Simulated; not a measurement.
# BCu, PBE: a self-consistent calculation at fixed positions

Program: an electronic-structure code (development build), plane waves with its own PAW datasets. The system is an isolated atom, molecule or cluster in a periodic box.

## Input

Lengths are in Å, energies in eV and positions fractional. Keys for the starting density, mixing and convergence are left out.

```yaml
crystal:
  lattice:
    - [8.975737, 0.0, 0.0]
    - [0.0, 8.944755, 0.0]
    - [0.0, 0.0, 9.528571]
  atoms:
    - { symbol: B, position: [0.121705, 0.019528, 0.026763] }
    - { symbol: Cu, position: [0.434455, 0.959968, 0.075609] }
kpoints:
  mp_grid: { grid: [1, 1, 1], shift: [0.0, 0.0, 0.0] }
magnetization:
  spin_polarized: false
scf:
  occupations: { method: fermi_dirac }
  lower_state_search: "off"
hamiltonian:
  pseudopotentials: { kind: paw }
  xc: pbe
basis:
  ecutwfc: 420
```

## Result

- Free energy: -6772.5968 eV per cell, -3386.2984 eV per atom (its zero depends on the PAW datasets)
- Energy extrapolated to zero smearing: -6772.5784 eV per cell
- Valence electrons: 22
- k-points at the start of the run: 1
- Spin: not polarised

Electrons near each atom are the smooth valence density's integral over a sphere (radii in Å: B 1.15, Cu 1.40). The spheres may overlap, only waves up to 11 Å⁻¹ are summed, and the values aren't ionic charges.

| Atom | Electrons |
|---|---|
| B 1 | 1.84 |
| Cu 2 | 17.94 |

Long-wave Fourier components of the smooth valence density, as its integral over the cell times exp(-iG·r), in electrons:

| h k l | d, Å | Re | Im |
|---|---|---|---|
| 0 0 1 | 9.529 | 19.0 | -8.87 |
| 1 0 0 | 8.976 | -15.0 | -9.23 |
| 0 1 0 | 8.945 | 20.4 | 4.23 |
| 1 0 1 | 6.534 | -16.4 | -0.82 |
| 1 0 -1 | 6.534 | -9.25 | -15.2 |
| 0 1 1 | 6.521 | 19.7 | -4.64 |
| 0 1 -1 | 6.521 | 15.7 | 11.9 |
| 1 1 0 | 6.336 | -12.5 | -12.8 |
| 1 -1 0 | 6.336 | -15.7 | -4.29 |
| 1 1 1 | 5.276 | -15.9 | -5.14 |
| 1 1 -1 | 5.276 | -5.54 | -17.1 |
| 1 -1 1 | 5.276 | -15.0 | 3.77 |
| 1 -1 -1 | 5.276 | -12.0 | -11.3 |
| 0 0 2 | 4.764 | 11.8 | -14.4 |

This state isn't known to be the ground state.
